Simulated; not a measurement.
# Se2Sc2, PBE with spin-orbit coupling: a self-consistent calculation at fixed positions

Program: an electronic-structure code (development build), plane waves with its own PAW datasets. The cell is a known structure type with other elements put in, at an estimated volume, with no exact symmetry. It was generated, and needn't be a real material.

## Input

Lengths are in Å, energies in eV and positions fractional. Keys for the starting density, mixing and convergence are left out.

```yaml
crystal:
  lattice:
    - [-2.63534487, -0.01232121, 2.63480453]
    - [2.61569415, 0.04607269, 2.6151538]
    - [0.05839489, 5.39224691, 0.03375148]
  atoms:
    - { symbol: Se, position: [0.006111, 0.049319, 0.488953] }
    - { symbol: Se, position: [0.518021, 0.578345, 0.982673] }
    - { symbol: Sc, position: [0.96267, 0.030972, 0.023198] }
    - { symbol: Sc, position: [0.532024, 0.494937, 0.492246] }
kpoints:
  mp_grid: { grid: [5, 5, 4], shift: [0.5, 0.0, 0.5] }
magnetization:
  noncollinear: true
  spin_orbit: true
scf:
  occupations: { method: fermi_dirac }
hamiltonian:
  pseudopotentials: { kind: paw_fr }
  xc: pbe
basis:
  ecutwfc: 420
```

## Result

- Free energy: -15215.6609 eV per cell, -3803.9152 eV per atom (its zero depends on the PAW datasets)
- Energy extrapolated to zero smearing: -15215.6174 eV per cell
- Valence electrons: 54
- k-points at the start of the run: 50
- Spin: spinor wavefunctions, with every site's spin moment under 0.01 μB

Electrons near each atom are the smooth valence density's integral over a sphere (radii in Å: Se 1.40, Sc 1.40). The spheres may overlap, only waves up to 11 Å⁻¹ are summed, and the values aren't ionic charges.

| Atom | Electrons |
|---|---|
| Se 1 | 15.44 |
| Se 2 | 15.43 |
| Sc 3 | 9.87 |
| Sc 4 | 9.84 |

Long-wave Fourier components of the smooth valence density, as the integral over the cell of the density times exp(-iG·r), in electrons:

| h k l | d, Å | Re | Im |
|---|---|---|---|
| 0 0 1 | 5.391 | -0.13 | -1.21 |
| 1 0 0 | 3.727 | 0.01 | 4.21 |
| 0 1 0 | 3.698 | 0.75 | 0.37 |
| 0 1 1 | 3.085 | -8.52 | 5.20 |
| 1 0 -1 | 3.075 | -9.56 | 4.49 |
| 1 0 1 | 3.056 | -9.30 | -0.71 |
| 0 1 -1 | 3.015 | -6.43 | 9.93 |
| 0 0 2 | 2.696 | 31.2 | 2.47 |
| 1 -1 0 | 2.625 | 29.3 | 7.36 |
| 1 1 0 | 2.625 | 28.6 | -9.72 |
| 1 -1 -1 | 2.381 | -0.74 | 4.81 |
| 1 1 1 | 2.372 | -0.78 | -1.77 |
| 1 1 -1 | 2.348 | -1.42 | -0.23 |
| 1 -1 1 | 2.340 | -0.63 | 3.50 |

This state isn't known to be the ground state.
